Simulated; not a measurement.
# Pd4Hg, a composed functional: a self-consistent calculation at fixed positions

Program: an electronic-structure code (development build), plane waves with its own PAW datasets. The cell is a known structure type with other elements put in, then strained and with its atoms displaced. It was generated, and needn't be a real material.

## Input

Lengths are in Å, energies in eV and positions fractional. Keys for the starting density, mixing and convergence are left out.

```yaml
crystal:
  lattice:
    - [-0.01558, 0.012011, 3.979545]
    - [3.211672, -3.18691, 1.967524]
    - [3.190978, 3.150636, -1.99265]
  atoms:
    - { symbol: Pd, position: [0.4343, 0.773813, 0.570307] }
    - { symbol: Pd, position: [0.258737, 0.402872, 0.874516] }
    - { symbol: Pd, position: [0.651614, 0.193933, 0.430454] }
    - { symbol: Pd, position: [0.723083, 0.654676, 0.14078] }
    - { symbol: Hg, position: [0.980369, 0.966964, 0.006246] }
kpoints:
  mp_grid: { grid: [3, 2, 2], shift: [0, 0, 0] }
magnetization:
  spin_polarized: false
scf:
  occupations: { method: fermi_dirac }
hamiltonian:
  pseudopotentials: { kind: paw }
  xc:
    exchange: pbe
    correlation: pbe
    exx: [{ coeff: 0.306, omega: 0.704 }, { coeff: 0.11 }]
basis:
  ecutwfc: 420
```

## Result

The hybrid ran on the mesh above. Its free energy and density were then corrected to a 5×4×4 mesh, by adding the change that a PBE run showed between the two meshes.

- Free energy: -41718.0578 eV per cell, -8343.6116 eV per atom (its zero depends on the PAW datasets)
- Valence electrons: 92
- k-points at the start of the run: 8
- Spin: not polarised

Electrons near each atom are the smooth valence density's integral over a sphere (radii in Å: Pd 1.40, Hg 1.40). The spheres may overlap, only waves up to 11 Å⁻¹ are summed, and the values aren't ionic charges.

| Atom | Electrons |
|---|---|
| Pd 1 | 17.37 |
| Pd 2 | 17.41 |
| Pd 3 | 17.29 |
| Pd 4 | 17.58 |
| Hg 5 | 18.91 |

Long-wave Fourier components of the smooth valence density, as its integral over the cell times exp(-iG·r), in electrons:

| h k l | d, Å | Re | Im |
|---|---|---|---|
| 0 1 0 | 4.534 | 2.55 | 7.77 |
| 0 0 1 | 4.483 | 8.97 | -1.51 |
| 1 0 -1 | 3.392 | 3.57 | -2.89 |
| 1 0 0 | 3.381 | -8.33 | 6.78 |
| 1 1 0 | 3.368 | 7.53 | 4.63 |
| 1 1 -1 | 3.363 | -2.49 | 7.84 |
| 0 1 1 | 3.201 | -1.27 | 0.35 |
| 0 1 -1 | 3.175 | -6.93 | 6.92 |
| 1 -1 -1 | 2.339 | 43.7 | -1.82 |
| 1 -1 0 | 2.331 | 9.86 | 7.94 |
| 1 0 -2 | 2.319 | -8.32 | -0.75 |
| 1 2 0 | 2.318 | 43.2 | -1.73 |
| 1 2 -1 | 2.311 | 3.65 | 3.45 |
| 1 1 1 | 2.310 | -8.52 | 5.83 |

This state isn't known to be the ground state.
